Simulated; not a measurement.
# Cd4Pd4Y4, a composed functional: a self-consistent calculation at fixed positions

Program: an electronic-structure code (development build), plane waves with its own PAW datasets. The cell is a known structure type with other elements put in, then strained and with its atoms displaced. It was generated, and needn't be a real material.

## Input

Lengths are in Å, energies in eV and positions fractional. Keys for the starting density, mixing and convergence are left out.

```yaml
crystal:
  lattice:
    - [7.080457, -0.008389, -0.068477]
    - [-0.004946, 4.229001, 0.005236]
    - [-0.079291, 0.010282, 8.29683]
  atoms:
    - { symbol: Cd, position: [0.144825, 0.229497, 0.06445] }
    - { symbol: Cd, position: [0.366716, 0.738096, 0.565101] }
    - { symbol: Cd, position: [0.640035, 0.219849, 0.439353] }
    - { symbol: Cd, position: [0.861745, 0.718922, 0.941586] }
    - { symbol: Pd, position: [0.274295, 0.235813, 0.382513] }
    - { symbol: Pd, position: [0.219767, 0.787417, 0.874678] }
    - { symbol: Pd, position: [0.773735, 0.215232, 0.139853] }
    - { symbol: Pd, position: [0.741907, 0.738313, 0.617291] }
    - { symbol: "Y", position: [0.031923, 0.233621, 0.671082] }
    - { symbol: "Y", position: [0.468437, 0.762347, 0.176666] }
    - { symbol: "Y", position: [0.527405, 0.27306, 0.806313] }
    - { symbol: "Y", position: [0.969483, 0.742601, 0.306524] }
kpoints:
  mp_grid: { grid: [3, 4, 2], shift: [0.5, 0.0, 0.0] }
magnetization:
  spin_polarized: false
scf:
  occupations: { method: methfessel_paxton, width: 0.0877 }
  lower_state_search: "off"
hamiltonian:
  pseudopotentials: { kind: paw }
  xc: { exchange: pbe, correlation: lyp }
basis:
  ecutwfc: 420
```

## Result

- Free energy: -76280.9475 eV per cell, -6356.7456 eV per atom (its zero depends on the PAW datasets)
- Energy extrapolated to zero smearing: -76280.9478 eV per cell
- Valence electrons: 196
- k-points at the start of the run: 14
- Spin: not polarised

Electrons near each atom are the smooth valence density's integral over a sphere (radii in Å: Cd 1.40, Pd 1.40, Y 1.40). The spheres may overlap, only waves up to 11 Å⁻¹ are summed, and the values aren't ionic charges.

| Atom | Electrons |
|---|---|
| Cd 1 | 19.04 |
| Cd 2 | 19.03 |
| Cd 3 | 19.06 |
| Cd 4 | 18.99 |
| Pd 5 | 17.46 |
| Pd 6 | 17.49 |
| Pd 7 | 17.47 |
| Pd 8 | 17.47 |
| Y 9 | 8.88 |
| Y 10 | 8.85 |
| Y 11 | 8.84 |
| Y 12 | 8.90 |

Long-wave Fourier components of the smooth valence density, as its integral over the cell times exp(-iG·r), in electrons:

| h k l | d, Å | Re | Im |
|---|---|---|---|
| 0 0 1 | 8.296 | -2.50 | -1.39 |
| 1 0 0 | 7.080 | 1.34 | -0.01 |
| 1 0 -1 | 5.437 | 32.1 | -1.71 |
| 1 0 1 | 5.335 | 36.0 | -2.11 |
| 0 1 0 | 4.229 | 7.42 | 0.14 |
| 0 0 2 | 4.148 | 26.5 | -3.63 |
| 0 1 1 | 3.771 | -36.1 | -3.03 |
| 0 1 -1 | 3.764 | 38.2 | 7.73 |
| 1 -1 0 | 3.634 | 1.36 | -5.17 |
| 1 1 0 | 3.627 | -1.61 | -1.90 |
| 1 0 -2 | 3.609 | -16.8 | -1.10 |
| 1 0 2 | 3.549 | 15.6 | -2.00 |
| 2 0 0 | 3.540 | -37.9 | 2.26 |
| 1 -1 -1 | 3.344 | -0.98 | -7.69 |

This state isn't known to be the ground state.
